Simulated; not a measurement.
# O6TaYBa2, a composed functional: a self-consistent calculation at fixed positions

Program: an electronic-structure code (development build), plane waves with its own PAW datasets. The cell matches entry 7117504 of the Crystallography Open Database, at 1.003 times its volume per atom.

## Input

Lengths are in Å, energies in eV and positions fractional. Keys for the starting density, mixing and convergence are left out.

```yaml
crystal:
  lattice:
    - [-2.94546215, 2.94546215, 4.17783058]
    - [2.94546215, -2.94546215, 4.17783058]
    - [2.94546215, 2.94546215, -4.17783058]
  atoms:
    - { symbol: O, position: [0.278, 0.242, 0.52] }
    - { symbol: O, position: [0.242, 0.722, 0.964] }
    - { symbol: O, position: [0.722, 0.758, 0.48] }
    - { symbol: O, position: [0.758, 0.278, 0.036] }
    - { symbol: Ta, position: [0.5, 0.5, 0.0] }
    - { symbol: O, position: [0.269, 0.269, 0.0] }
    - { symbol: O, position: [0.731, 0.731, 0.0] }
    - { symbol: "Y", position: [0.0, 0.0, 0.0] }
    - { symbol: Ba, position: [0.75, 0.25, 0.5] }
    - { symbol: Ba, position: [0.25, 0.75, 0.5] }
kpoints:
  mp_grid: { grid: [4, 4, 4], shift: [0.0, 0.0, 0.0] }
magnetization:
  spin_polarized: false
scf:
  occupations: { method: gaussian, width: 0.0619 }
  lower_state_search: "off"
hamiltonian:
  pseudopotentials: { kind: paw }
  xc:
    exchange: { pbe: { weight: 1.0, kappa: 0.818, mu: 0.2455 } }
    correlation: lda
basis:
  ecutwfc: 420
```

## Result

- Free energy: -29522.1885 eV per cell, -2952.2189 eV per atom (its zero depends on the PAW datasets)
- Energy extrapolated to zero smearing: -29522.1885 eV per cell
- Valence electrons: 80
- k-points at the start of the run: 14
- Spin: not polarised

Electrons near each atom are the smooth valence density's integral over a sphere (radii in Å: O 0.95, Ta 1.40, Y 1.40, Ba 1.40). The spheres may overlap, only waves up to 11 Å⁻¹ are summed, and the values aren't ionic charges.

| Atom | Electrons |
|---|---|
| O 1 | 5.81 |
| O 2 | 5.81 |
| O 3 | 5.81 |
| O 4 | 5.81 |
| Ta 5 | 12.00 |
| O 6 | 5.82 |
| O 7 | 5.82 |
| Y 8 | 9.29 |
| Ba 9 | 7.41 |
| Ba 10 | 7.41 |

Long-wave Fourier components of the smooth valence density, as its integral over the cell times exp(-iG·r), in electrons:

| h k l | d, Å | Re | Im |
|---|---|---|---|
| 0 1 0 | 4.815 | -4.27 | 0.00 |
| 0 1 -1 | 4.815 | -4.27 | 0.00 |
| 1 0 0 | 4.815 | -4.27 | 0.00 |
| 1 0 -1 | 4.815 | -4.27 | 0.00 |
| 1 1 -1 | 4.178 | 15.8 | 0.00 |
| 0 0 1 | 4.165 | 15.3 | 0.00 |
| 1 -1 0 | 4.165 | 15.3 | 0.00 |
| 0 2 -1 | 2.950 | 9.22 | 0.00 |
| 1 1 0 | 2.950 | 9.22 | 0.00 |
| 1 1 -2 | 2.950 | 9.22 | 0.00 |
| 2 0 -1 | 2.950 | 9.22 | 0.00 |
| 1 -1 1 | 2.946 | 9.70 | 0.00 |
| 1 -1 -1 | 2.946 | 9.70 | 0.00 |
| 1 2 -2 | 2.518 | 0.98 | 0.00 |

This state isn't known to be the ground state.
